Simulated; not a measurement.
# CB2TbNi2, PBE +U: a self-consistent calculation at fixed positions

Program: an electronic-structure code (development build), plane waves with its own PAW datasets. The cell is a slab in vacuum. It was generated, and needn't be a real material.

## Input

Lengths are in Å, energies in eV and positions fractional. Keys for the starting density, mixing and convergence are left out.

```yaml
crystal:
  lattice:
    - [3.458898, 0.0, 0.0]
    - [-0.003584, -3.550016, 0.0]
    - [0.0, 0.0, 20.65106687]
  atoms:
    - { symbol: C, position: [0.071232, 0.060914, 0.41584957] }
    - { symbol: B, position: [0.586592, 0.61679, 0.58839899] }
    - { symbol: B, position: [0.078793, 0.068108, 0.48365618] }
    - { symbol: Tb, position: [0.575031, 0.588858, 0.41160101] }
    - { symbol: Ni, position: [0.584295, 0.080596, 0.53567698] }
    - { symbol: Ni, position: [0.060539, 0.587941, 0.53782452] }
kpoints:
  mp_grid: { grid: [5, 5, 1], shift: [0.0, 0.5, 0.0] }
magnetization:
  spin_polarized: true
scf:
  occupations: { method: methfessel_paxton, width: 0.0218 }
hamiltonian:
  pseudopotentials: { kind: paw }
  xc: pbe
  hubbard:
    projectors: all-electron-ortho-atomic
    sites:
      - { species: Ni, l: d, u_eff: 6.53 }
      - { species: Tb, l: f, u_eff: 4.88 }
efield:
  axis: 3
  dipole_correction: true
basis:
  ecutwfc: 420
```

## Result

- Free energy: -22178.0838 eV per cell, -3696.3473 eV per atom (its zero depends on the PAW datasets)
- Energy extrapolated to zero smearing: -22178.0837 eV per cell
- Valence electrons: 65
- k-points at the start of the run: 13
- Spin: collinear
- Total spin moment of the cell: about 6.5 μB

Electrons near each atom are the smooth valence density's integral over a sphere (radii in Å: C 1.06, B 1.15, Tb 1.40, Ni 1.38). The spheres may overlap, only waves up to 11 Å⁻¹ are summed, and the values aren't ionic charges. The spin moments are the program's own, from other spheres that don't overlap.

| Atom | Electrons | Spin moment, μB |
|---|---|---|
| C 1 | 4.08 | -0.01 |
| B 2 | 2.58 | 0.10 |
| B 3 | 3.60 | 0.00 |
| Tb 4 | 16.80 | 5.95 |
| Ni 5 | 18.30 | 0.04 |
| Ni 6 | 18.29 | 0.07 |

Long-wave Fourier components of the smooth valence density, as its integral over the cell times exp(-iG·r), in electrons:

| h k l | d, Å | Re | Im |
|---|---|---|---|
| 0 0 1 | 20.651 | -59.6 | -2.40 |
| 0 0 2 | 10.325 | 45.3 | 1.91 |
| 0 0 3 | 6.884 | -26.7 | 2.90 |
| 0 0 4 | 5.163 | 9.16 | -11.4 |
| 0 0 5 | 4.130 | 3.60 | 21.4 |
| 0 1 0 | 3.550 | -7.38 | 6.65 |
| 0 1 1 | 3.499 | 8.08 | -2.12 |
| 0 1 -1 | 3.499 | 3.77 | -9.01 |
| 1 0 0 | 3.459 | -7.51 | 6.44 |
| 0 0 6 | 3.442 | -10.2 | -29.9 |
| 1 0 1 | 3.411 | 7.57 | -1.46 |
| 1 0 -1 | 3.411 | 4.54 | -9.73 |
| 0 1 2 | 3.357 | -5.65 | -3.02 |
| 0 1 -2 | 3.357 | 1.44 | 8.44 |

This state isn't known to be the ground state. An open f shell has many self-consistent states, and a run often ends in a higher one.
